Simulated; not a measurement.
# Mn4O8H4, PBE: a self-consistent calculation at fixed positions

Program: an electronic-structure code (development build), plane waves with its own PAW datasets. The cell is a slab in vacuum. It was generated, and needn't be a real material.

## Input

Lengths are in Å, energies in eV and positions fractional. Keys for the starting density, mixing and convergence are left out.

```yaml
crystal:
  lattice:
    - [5.109293, 0.0, 0.0]
    - [-0.024166, 5.16209, 0.0]
    - [0.0, 0.0, 13.03915]
  atoms:
    - { symbol: Mn, position: [0.423106, 0.986879, 0.274618] }
    - { symbol: Mn, position: [0.901978, 0.49529, 0.273798] }
    - { symbol: Mn, position: [0.124874, 0.989056, 0.090095] }
    - { symbol: Mn, position: [0.650635, 0.476083, 0.093664] }
    - { symbol: O, position: [0.821596, 0.139191, 0.044473] }
    - { symbol: O, position: [0.956596, 0.628238, 0.139605] }
    - { symbol: O, position: [0.734451, 0.852994, 0.320016] }
    - { symbol: O, position: [0.596894, 0.374478, 0.229033] }
    - { symbol: O, position: [0.098286, 0.104698, 0.228837] }
    - { symbol: O, position: [0.237556, 0.597173, 0.313976] }
    - { symbol: O, position: [0.465345, 0.868555, 0.141759] }
    - { symbol: O, position: [0.315765, 0.38072, 0.050884] }
    - { symbol: H, position: [0.951104, 0.009761, 0.269771] }
    - { symbol: H, position: [0.371504, 0.511788, 0.27814] }
    - { symbol: H, position: [0.591306, 0.978649, 0.098352] }
    - { symbol: H, position: [0.183148, 0.466065, 0.081306] }
kpoints:
  mp_grid: { grid: [4, 4, 1], shift: [0.5, 0.0, 0.0] }
magnetization:
  spin_polarized: false
scf:
  occupations: { method: fermi_dirac }
  lower_state_search: "off"
hamiltonian:
  pseudopotentials: { kind: paw }
  xc: pbe
basis:
  ecutwfc: 420
```

## Result

- Free energy: -20190.9172 eV per cell, -1261.9323 eV per atom (its zero depends on the PAW datasets)
- Energy extrapolated to zero smearing: -20190.6021 eV per cell
- Valence electrons: 112
- k-points at the start of the run: 8
- Spin: not polarised

Electrons near each atom are the smooth valence density's integral over a sphere (radii in Å: Mn 1.40, O 0.95, H 0.66). The spheres may overlap, only waves up to 11 Å⁻¹ are summed, and the values aren't ionic charges.

| Atom | Electrons |
|---|---|
| Mn 1 | 15.21 |
| Mn 2 | 15.33 |
| Mn 3 | 14.98 |
| Mn 4 | 15.29 |
| O 5 | 5.59 |
| O 6 | 5.68 |
| O 7 | 5.59 |
| O 8 | 5.73 |
| O 9 | 5.86 |
| O 10 | 5.86 |
| O 11 | 5.86 |
| O 12 | 5.89 |
| H 13 | 0.92 |
| H 14 | 1.18 |
| H 15 | 0.94 |
| H 16 | 1.27 |

Long-wave Fourier components of the smooth valence density, as its integral over the cell times exp(-iG·r), in electrons:

| h k l | d, Å | Re | Im |
|---|---|---|---|
| 0 0 1 | 13.039 | 36.9 | -82.9 |
| 0 0 2 | 6.520 | -27.2 | -29.7 |
| 0 1 0 | 5.162 | -1.25 | -0.07 |
| 1 0 0 | 5.109 | 0.54 | 2.35 |
| 0 1 1 | 4.800 | 3.78 | -6.64 |
| 0 1 -1 | 4.800 | -3.58 | -8.94 |
| 1 0 1 | 4.757 | 3.42 | 1.02 |
| 1 0 -1 | 4.757 | -0.13 | 0.16 |
| 0 0 3 | 4.346 | 10.3 | -2.52 |
| 0 1 2 | 4.047 | -4.53 | -6.99 |
| 0 1 -2 | 4.047 | 5.84 | -6.74 |
| 1 0 2 | 4.021 | 2.47 | -1.99 |
| 1 0 -2 | 4.021 | 1.34 | 0.63 |
| 1 -1 0 | 3.640 | -4.43 | -19.9 |

This state isn't known to be the ground state.
